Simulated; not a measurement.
# Cl8, PBEsol: a self-consistent calculation at fixed positions

Program: an electronic-structure code (development build), plane waves with its own PAW datasets. The cell is a known structure type with other elements put in, at an estimated volume, with no exact symmetry. It was generated, and needn't be a real material.

## Input

Lengths are in Å, energies in eV and positions fractional. Keys for the starting density, mixing and convergence are left out.

```yaml
crystal:
  lattice:
    - [-6.59114864, -0.16092598, 0.03786535]
    - [-0.21302042, -8.39341381, 0.10667994]
    - [-0.02718497, -0.05786022, 4.49278713]
  atoms:
    - { symbol: Cl, position: [0.995351, 0.894906, 0.126996] }
    - { symbol: Cl, position: [0.481533, 0.89413, 0.62643] }
    - { symbol: Cl, position: [0.986265, 0.60304, 0.625949] }
    - { symbol: Cl, position: [0.535049, 0.591609, 0.185532] }
    - { symbol: Cl, position: [0.998687, 0.087134, 0.872638] }
    - { symbol: Cl, position: [0.499548, 0.125991, 0.369482] }
    - { symbol: Cl, position: [0.003186, 0.402543, 0.377357] }
    - { symbol: Cl, position: [0.510556, 0.41765, 0.871704] }
kpoints:
  mp_grid: { grid: [3, 2, 4], shift: [0.0, 0.5, 0.0] }
magnetization:
  spin_polarized: false
scf:
  occupations: { method: fermi_dirac }
  lower_state_search: "off"
hamiltonian:
  pseudopotentials: { kind: paw }
  xc: pbesol
basis:
  ecutwfc: 420
```

## Result

- Free energy: -8485.7571 eV per cell, -1060.7196 eV per atom (its zero depends on the PAW datasets)
- Energy extrapolated to zero smearing: -8485.7540 eV per cell
- Valence electrons: 56
- k-points at the start of the run: 12
- Spin: not polarised

Electrons near each atom are the smooth valence density's integral over a sphere (radii in Å: Cl 1.28). The spheres may overlap, only waves up to 11 Å⁻¹ are summed, and the values aren't ionic charges.

| Atom | Electrons |
|---|---|
| Cl 1 | 6.25 |
| Cl 2 | 5.98 |
| Cl 3 | 6.14 |
| Cl 4 | 6.11 |
| Cl 5 | 6.26 |
| Cl 6 | 5.97 |
| Cl 7 | 6.14 |
| Cl 8 | 6.10 |

Long-wave Fourier components of the smooth valence density, as its integral over the cell times exp(-iG·r), in electrons:

| h k l | d, Å | Re | Im |
|---|---|---|---|
| 0 1 0 | 8.384 | -1.17 | 0.49 |
| 1 0 0 | 6.585 | 0.18 | 1.61 |
| 1 1 0 | 5.308 | 0.73 | -0.97 |
| 1 -1 0 | 5.058 | 1.69 | -2.88 |
| 0 0 1 | 4.492 | -1.57 | -1.02 |
| 0 2 0 | 4.192 | 12.0 | -0.12 |
| 0 1 1 | 4.001 | 1.04 | 1.02 |
| 0 1 -1 | 3.918 | 1.99 | -1.19 |
| 1 0 1 | 3.729 | 1.91 | 1.80 |
| 1 0 -1 | 3.692 | 0.44 | -0.09 |
| 1 2 0 | 3.618 | 2.21 | 1.09 |
| 1 1 1 | 3.471 | 17.3 | 0.78 |
| 1 -2 0 | 3.459 | -0.56 | -0.04 |
| 1 1 -1 | 3.388 | 16.0 | 0.35 |

This state isn't known to be the ground state.
